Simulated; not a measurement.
# ZnMnSb, a composed functional: a self-consistent calculation at fixed positions

Program: an electronic-structure code (development build), plane waves with its own PAW datasets. The cell is a known structure type with other elements put in, at an estimated volume. It was generated, and needn't be a real material.

## Input

Lengths are in Å, energies in eV and positions fractional. Keys for the starting density, mixing and convergence are left out.

```yaml
crystal:
  lattice:
    - [0.0, 2.857564, 2.857564]
    - [2.857564, 0.0, 2.857564]
    - [2.857564, 2.857564, 0.0]
  atoms:
    - { symbol: Zn, position: [0.75, 0.75, 0.75] }
    - { symbol: Mn, position: [0.25, 0.25, 0.25] }
    - { symbol: Sb, position: [0.0, 0.0, 0.0] }
kpoints:
  mp_grid: { grid: [3, 3, 3], shift: [0, 0, 0] }
magnetization:
  spin_polarized: false
scf:
  occupations: { method: fermi_dirac, width: 0.0375 }
hamiltonian:
  pseudopotentials: { kind: paw }
  xc: { preset: r2scan0, exx: 0.324 }
basis:
  ecutwfc: 500
```

## Result

The hybrid ran on the mesh above. Its free energy and density were then corrected to a 6×6×6 mesh, by adding the change that an r2SCAN run showed between the two meshes.

- Free energy: -13718.9615 eV per cell, -4572.9872 eV per atom (its zero depends on the PAW datasets)
- Valence electrons: 42
- k-points at the start of the run: 4
- Spin: not polarised

Electrons near each atom are the smooth valence density's integral over a sphere (radii in Å: Zn 1.40, Mn 1.40, Sb 1.40). The spheres may overlap, only waves up to 11 Å⁻¹ are summed, and the values aren't ionic charges.

| Atom | Electrons |
|---|---|
| Zn 1 | 11.74 |
| Mn 2 | 14.92 |
| Sb 3 | 13.80 |

Long-wave Fourier components of the smooth valence density, as the integral over the cell of the density times exp(-iG·r), in electrons:

| h k l | d, Å | Re | Im |
|---|---|---|---|
| 0 0 1 | 3.300 | 9.60 | -2.24 |
| 0 1 0 | 3.300 | 9.60 | -2.24 |
| 1 0 0 | 3.300 | 9.60 | -2.24 |
| 1 1 1 | 3.300 | 9.60 | 2.24 |
| 0 1 1 | 2.858 | -9.84 | 0.00 |
| 1 0 1 | 2.858 | -9.84 | 0.00 |
| 1 1 0 | 2.858 | -9.84 | 0.00 |
| 0 1 -1 | 2.021 | 20.0 | 0.00 |
| 1 0 -1 | 2.021 | 20.0 | 0.00 |
| 1 1 2 | 2.021 | 20.0 | 0.00 |
| 1 2 1 | 2.021 | 20.0 | 0.00 |
| 1 -1 0 | 2.021 | 20.0 | 0.00 |
| 2 1 1 | 2.021 | 20.0 | 0.00 |
| 0 1 2 | 1.723 | 4.72 | 0.69 |

A later search on this cell and these settings reached a state 247 meV per atom lower, so the state above isn't the ground state. Spin polarisation was switched off, and a magnetic state may lie much lower.
